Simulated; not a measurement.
# ReO3, PBE: a self-consistent calculation at fixed positions

Program: an electronic-structure code (development build), plane waves with its own PAW datasets. The cell is a known structure type with other elements put in, then strained and with its atoms displaced. It was generated, and needn't be a real material.

## Input

Lengths are in Å, energies in eV and positions fractional. Keys for the starting density, mixing and convergence are left out.

```yaml
crystal:
  lattice:
    - [0.031624, 2.97297, 0.029116]
    - [3.085571, 0.031624, -0.052482]
    - [1.61935, 1.468592, -3.400867]
  atoms:
    - { symbol: Re, position: [0.982766, 0.042952, 0.988634] }
    - { symbol: O, position: [0.497874, 0.507374, 0.981184] }
    - { symbol: O, position: [0.228748, 0.751532, 0.489507] }
    - { symbol: O, position: [0.757988, 0.279126, 0.499721] }
kpoints:
  mp_grid: { grid: [7, 6, 5], shift: [0.5, 0.5, 0.5] }
magnetization:
  spin_polarized: false
scf:
  occupations: { method: fermi_dirac }
  lower_state_search: "off"
hamiltonian:
  pseudopotentials: { kind: paw }
  xc: pbe
basis:
  ecutwfc: 420
```

## Result

- Free energy: -12561.3942 eV per cell, -3140.3486 eV per atom (its zero depends on the PAW datasets)
- Energy extrapolated to zero smearing: -12561.3606 eV per cell
- Valence electrons: 33
- k-points at the start of the run: 105
- Spin: not polarised

Electrons near each atom are the smooth valence density's integral over a sphere (radii in Å: Re 1.40, O 0.95). The spheres may overlap, only waves up to 11 Å⁻¹ are summed, and the values aren't ionic charges.

| Atom | Electrons |
|---|---|
| Re 1 | 13.73 |
| O 2 | 5.79 |
| O 3 | 5.61 |
| O 4 | 5.61 |

Long-wave Fourier components of the smooth valence density, as the integral over the cell of the density times exp(-iG·r), in electrons:

| h k l | d, Å | Re | Im |
|---|---|---|---|
| 0 0 1 | 3.387 | 4.26 | 0.88 |
| 0 1 1 | 2.845 | 4.14 | -1.89 |
| 0 1 0 | 2.770 | 2.22 | -1.73 |
| 1 0 0 | 2.742 | 3.79 | 0.77 |
| 1 0 1 | 2.701 | 1.97 | 0.67 |
| 1 1 1 | 2.163 | 2.06 | -0.06 |
| 1 -1 0 | 2.117 | 1.55 | 1.17 |
| 0 1 2 | 1.853 | 0.48 | -1.02 |
| 1 1 2 | 1.831 | 11.5 | 0.53 |
| 1 -1 -1 | 1.827 | 11.5 | 1.53 |
| 1 0 -1 | 1.816 | 0.86 | 0.42 |
| 1 1 0 | 1.815 | 11.4 | -0.97 |
| 0 1 -1 | 1.792 | 1.19 | -0.89 |
| 1 0 2 | 1.781 | 1.79 | 0.37 |

This state isn't known to be the ground state.
